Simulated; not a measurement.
# Li2Ca2Gd2, PBE +U: a self-consistent calculation at fixed positions

Program: an electronic-structure code (development build), plane waves with its own PAW datasets. The cell is a known structure type with other elements put in, at an estimated volume. It was generated, and needn't be a real material.

## Input

Lengths are in Å, energies in eV and positions fractional. Keys for the starting density, mixing and convergence are left out.

```yaml
crystal:
  lattice:
    - [0.0, 10.93806031, 0.0]
    - [5.46903015, 0.0, 0.0]
    - [2.73451508, 2.73451508, -5.75651687]
  atoms:
    - { symbol: Li, position: [0.0, 0.0, 0.0] }
    - { symbol: Li, position: [0.5, 0.0, 0.0] }
    - { symbol: Ca, position: [0.125, 0.75, 0.5] }
    - { symbol: Ca, position: [0.625, 0.75, 0.5] }
    - { symbol: Gd, position: [0.25, 0.5, 0.0], spin: 7.0 }
    - { symbol: Gd, position: [0.75, 0.5, 0.0], spin: -7.0 }
kpoints:
  mp_grid: { grid: [2, 4, 3], shift: [0.0, 0.5, 0.0] }
magnetization:
  spin_polarized: true
scf:
  occupations: { method: fermi_dirac }
hamiltonian:
  pseudopotentials: { kind: paw }
  xc: pbe
  hubbard:
    projectors: all-electron-ortho-atomic
    sites: [{ species: Gd, l: f, u: 4.1, j: 0.47 }]
basis:
  ecutwfc: 420
```

## Result

- Free energy: -22702.4925 eV per cell, -3783.7488 eV per atom (its zero depends on the PAW datasets)
- Energy extrapolated to zero smearing: -22702.3182 eV per cell
- Valence electrons: 62
- k-points at the start of the run: 12
- Spin: collinear
- Total spin moment of the cell: about 0.0 μB

Electrons near each atom are the smooth valence density's integral over a sphere (radii in Å: Li 1.40, Ca 1.40, Gd 1.40). The spheres may overlap, only waves up to 11 Å⁻¹ are summed, and the values aren't ionic charges. The spin moments are the program's own, from other spheres that don't overlap.

| Atom | Electrons | Spin moment, μB |
|---|---|---|
| Li 1 | 2.31 | 0.02 |
| Li 2 | 2.31 | -0.02 |
| Ca 3 | 8.25 | 0.10 |
| Ca 4 | 8.25 | -0.10 |
| Gd 5 | 15.52 | 7.81 |
| Gd 6 | 15.52 | -7.81 |

Long-wave Fourier components of the smooth valence density, as its integral over the cell times exp(-iG·r), in electrons:

| h k l | d, Å | Re | Im |
|---|---|---|---|
| 0 0 1 | 5.756 | 18.6 | 0.02 |
| 2 0 1 | 4.940 | -23.4 | 15.0 |
| 2 0 0 | 4.940 | -23.4 | -15.0 |
| 0 1 0 | 4.940 | -23.4 | 15.0 |
| 0 1 1 | 4.940 | -23.4 | -15.0 |
| 2 1 1 | 3.867 | 15.3 | 0.01 |
| 2 -1 0 | 3.867 | 15.3 | 0.01 |
| 2 1 2 | 3.210 | 37.1 | -0.01 |
| 2 -1 1 | 3.210 | 37.1 | -0.01 |
| 2 -1 -1 | 3.210 | 37.0 | 0.03 |
| 2 1 0 | 3.210 | 37.1 | 0.03 |
| 2 0 2 | 3.141 | -17.8 | -11.2 |
| 2 0 -1 | 3.141 | -17.8 | 11.2 |
| 0 1 2 | 3.141 | -17.8 | 11.2 |

This state isn't known to be the ground state.
